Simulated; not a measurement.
# Cl4Be2, a composed functional: a self-consistent calculation at fixed positions

Program: an electronic-structure code (development build), plane waves with its own PAW datasets. The cell matches entry 1526848 of the Crystallography Open Database, at 0.995 times its volume per atom.

## Input

Lengths are in Å, energies in eV and positions fractional. Keys for the starting density, mixing and convergence are left out.

```yaml
crystal:
  lattice:
    - [0.0, 0.0, 5.217458]
    - [5.275352, 0.0, 0.0]
    - [2.637676, 4.894549, -2.608729]
  atoms:
    - { symbol: Cl, position: [0.11171, 0.09529, 0.22342] }
    - { symbol: Cl, position: [0.88829, 0.90471, 0.77658] }
    - { symbol: Cl, position: [0.38829, 0.31871, 0.77658] }
    - { symbol: Cl, position: [0.61171, 0.68129, 0.22342] }
    - { symbol: Be, position: [0.25, 0.0, 0.0] }
    - { symbol: Be, position: [0.75, 0.0, 0.0] }
kpoints:
  mp_grid: { grid: [4, 4, 4], shift: [0.0, 0.0, 0.0] }
magnetization:
  spin_polarized: false
scf:
  occupations: { method: fermi_dirac, width: 0.0485 }
  lower_state_search: "off"
hamiltonian:
  pseudopotentials: { kind: paw }
  xc:
    exchange: { pbe: { weight: 1.0, kappa: 1.216, mu: 0.1215 } }
    correlation: { pbe: { weight: 1.0, beta: 0.0418 } }
basis:
  ecutwfc: 420
```

## Result

- Free energy: -4437.6800 eV per cell, -739.6133 eV per atom (its zero depends on the PAW datasets)
- Energy extrapolated to zero smearing: -4437.6800 eV per cell
- Valence electrons: 32
- k-points at the start of the run: 18
- Spin: not polarised

Electrons near each atom are the smooth valence density's integral over a sphere (radii in Å: Cl 1.28, Be 1.31). The spheres may overlap, only waves up to 11 Å⁻¹ are summed, and the values aren't ionic charges.

| Atom | Electrons |
|---|---|
| Cl 1 | 6.31 |
| Cl 2 | 6.31 |
| Cl 3 | 6.31 |
| Cl 4 | 6.31 |
| Be 5 | 2.65 |
| Be 6 | 2.65 |

Long-wave Fourier components of the smooth valence density, as its integral over the cell times exp(-iG·r), in electrons:

| h k l | d, Å | Re | Im |
|---|---|---|---|
| 0 0 1 | 4.894 | 5.93 | 0.00 |
| 0 1 0 | 4.644 | 6.43 | 0.00 |
| 0 1 1 | 4.644 | 6.43 | 0.00 |
| 1 1 1 | 2.956 | -13.0 | 0.00 |
| 1 1 -1 | 2.956 | 13.0 | 0.00 |
| 1 -1 0 | 2.956 | 13.0 | 0.00 |
| 1 -1 -2 | 2.956 | -13.0 | 0.00 |
| 0 1 2 | 2.775 | -0.99 | 0.00 |
| 0 1 -1 | 2.775 | -0.99 | 0.00 |
| 0 2 1 | 2.638 | -8.80 | 0.00 |
| 2 0 -1 | 2.609 | 10.6 | 0.00 |
| 0 0 2 | 2.447 | -8.52 | 0.00 |
| 0 2 0 | 2.322 | -0.95 | 0.00 |
| 0 2 2 | 2.322 | -0.95 | 0.00 |

This state isn't known to be the ground state.
